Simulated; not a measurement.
# BSi2Ni6, r2SCAN: a self-consistent calculation at fixed positions

Program: an electronic-structure code (development build), plane waves with its own PAW datasets. The cell matches entry 1511270 of the Crystallography Open Database, at 1.000 times its volume per atom.

## Input

Lengths are in Å, energies in eV and positions fractional. Keys for the starting density, mixing and convergence are left out.

```yaml
crystal:
  lattice:
    - [6.104497, 0.0, 0.0]
    - [-3.052248, 5.286654, 0.0]
    - [0.0, 0.0, 2.894761]
  atoms:
    - { symbol: B, position: [0.0, 0.0, 0.5] }
    - { symbol: Si, position: [0.3333, 0.6667, 0.0] }
    - { symbol: Si, position: [0.6667, 0.3333, 0.0] }
    - { symbol: Ni, position: [0.608, 0.0, 0.5] }
    - { symbol: Ni, position: [0.392, 0.392, 0.5] }
    - { symbol: Ni, position: [0.0, 0.608, 0.5] }
    - { symbol: Ni, position: [0.247, 0.0, 0.0] }
    - { symbol: Ni, position: [0.753, 0.753, 0.0] }
    - { symbol: Ni, position: [0.0, 0.247, 0.0] }
kpoints:
  mp_grid: { grid: [4, 4, 6], shift: [0.0, 0.0, 0.0] }
magnetization:
  spin_polarized: true
  magnetic_field: 6.02
scf:
  occupations: { method: fermi_dirac, width: 0.0854 }
hamiltonian:
  pseudopotentials: { kind: paw }
  xc: r2scan
basis:
  ecutwfc: 500
```

## Result

- Free energy: -36510.5344 eV per cell, -4056.7260 eV per atom (its zero depends on the PAW datasets)
- Energy extrapolated to zero smearing: -36510.4830 eV per cell
- Valence electrons: 119
- k-points at the start of the run: 28
- Spin: collinear, with every site's spin moment under 0.01 μB

Electrons near each atom are the smooth valence density's integral over a sphere (radii in Å: B 1.15, Si 1.40, Ni 1.38). The spheres may overlap, only waves up to 11 Å⁻¹ are summed, and the values aren't ionic charges.

| Atom | Electrons |
|---|---|
| B 1 | 2.99 |
| Si 2 | 3.97 |
| Si 3 | 3.97 |
| Ni 4 | 18.09 |
| Ni 5 | 18.09 |
| Ni 6 | 18.09 |
| Ni 7 | 18.24 |
| Ni 8 | 18.24 |
| Ni 9 | 18.24 |

Long-wave Fourier components of the smooth valence density, as its integral over the cell times exp(-iG·r), in electrons:

| h k l | d, Å | Re | Im |
|---|---|---|---|
| 0 1 0 | 5.287 | 7.50 | 0.00 |
| 1 0 0 | 5.287 | 7.50 | 0.00 |
| 1 -1 0 | 5.287 | 7.50 | 0.00 |
| 1 1 0 | 3.052 | -28.1 | 3.71 |
| 1 -2 0 | 3.052 | -28.1 | 3.71 |
| 2 -1 0 | 3.052 | -28.1 | -3.71 |
| 0 0 1 | 2.895 | 0.62 | 0.00 |
| 0 2 0 | 2.643 | 5.85 | 0.00 |
| 2 0 0 | 2.643 | 5.85 | 0.00 |
| 2 -2 0 | 2.643 | 5.86 | 0.00 |
| 0 1 1 | 2.539 | 18.3 | 0.00 |
| 0 1 -1 | 2.539 | 18.3 | 0.00 |
| 1 0 1 | 2.539 | 18.3 | 0.00 |
| 1 0 -1 | 2.539 | 18.3 | 0.00 |

This state isn't known to be the ground state.
